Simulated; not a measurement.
# SbCl6Rb2, PBE: a self-consistent calculation at fixed positions

Program: an electronic-structure code (development build), plane waves with its own PAW datasets. The cell matches entry 1518096 of the Crystallography Open Database, at 1.014 times its volume per atom.

## Input

Lengths are in Å, energies in eV and positions fractional. Keys for the starting density, mixing and convergence are left out.

```yaml
crystal:
  lattice:
    - [0.0, 5.092751, 5.092751]
    - [5.092751, 0.0, 5.092751]
    - [5.092751, 5.092751, 0.0]
  atoms:
    - { symbol: Sb, position: [0.0, 0.0, 0.0] }
    - { symbol: Cl, position: [0.7603, 0.2397, 0.2397] }
    - { symbol: Cl, position: [0.2397, 0.7603, 0.2397] }
    - { symbol: Cl, position: [0.2397, 0.7603, 0.7603] }
    - { symbol: Cl, position: [0.7603, 0.2397, 0.7603] }
    - { symbol: Cl, position: [0.2397, 0.2397, 0.7603] }
    - { symbol: Cl, position: [0.7603, 0.7603, 0.2397] }
    - { symbol: Rb, position: [0.25, 0.25, 0.25] }
    - { symbol: Rb, position: [0.75, 0.75, 0.75] }
kpoints:
  mp_grid: { grid: [3, 3, 3], shift: [0.0, 0.0, 0.0] }
magnetization:
  spin_polarized: false
scf:
  occupations: { method: fermi_dirac }
  lower_state_search: "off"
hamiltonian:
  pseudopotentials: { kind: paw }
  xc: pbe
basis:
  ecutwfc: 420
```

## Result

- Free energy: -19508.0503 eV per cell, -2167.5611 eV per atom (its zero depends on the PAW datasets)
- Energy extrapolated to zero smearing: -19508.0037 eV per cell
- Valence electrons: 75
- k-points at the start of the run: 4
- Spin: not polarised

Electrons near each atom are the smooth valence density's integral over a sphere (radii in Å: Sb 1.40, Cl 1.28, Rb 1.40). The spheres may overlap, only waves up to 11 Å⁻¹ are summed, and the values aren't ionic charges.

| Atom | Electrons |
|---|---|
| Sb 1 | 13.18 |
| Cl 2 | 6.23 |
| Cl 3 | 6.23 |
| Cl 4 | 6.23 |
| Cl 5 | 6.23 |
| Cl 6 | 6.23 |
| Cl 7 | 6.23 |
| Rb 8 | 7.44 |
| Rb 9 | 7.44 |

Long-wave Fourier components of the smooth valence density, as its integral over the cell times exp(-iG·r), in electrons:

| h k l | d, Å | Re | Im |
|---|---|---|---|
| 0 0 1 | 5.881 | 14.8 | 0.00 |
| 0 1 0 | 5.881 | 14.8 | 0.00 |
| 1 0 0 | 5.881 | 14.8 | 0.00 |
| 1 1 1 | 5.881 | 14.8 | 0.00 |
| 0 1 1 | 5.093 | 10.0 | 0.00 |
| 1 0 1 | 5.093 | 10.0 | 0.00 |
| 1 1 0 | 5.093 | 10.0 | 0.00 |
| 0 1 -1 | 3.601 | 11.5 | 0.00 |
| 1 0 -1 | 3.601 | 11.5 | 0.00 |
| 1 1 2 | 3.601 | 11.5 | 0.00 |
| 1 -1 0 | 3.601 | 11.5 | 0.00 |
| 1 2 1 | 3.601 | 11.5 | 0.00 |
| 2 1 1 | 3.601 | 11.5 | 0.00 |
| 0 1 2 | 3.071 | 8.43 | 0.00 |

This state isn't known to be the ground state.
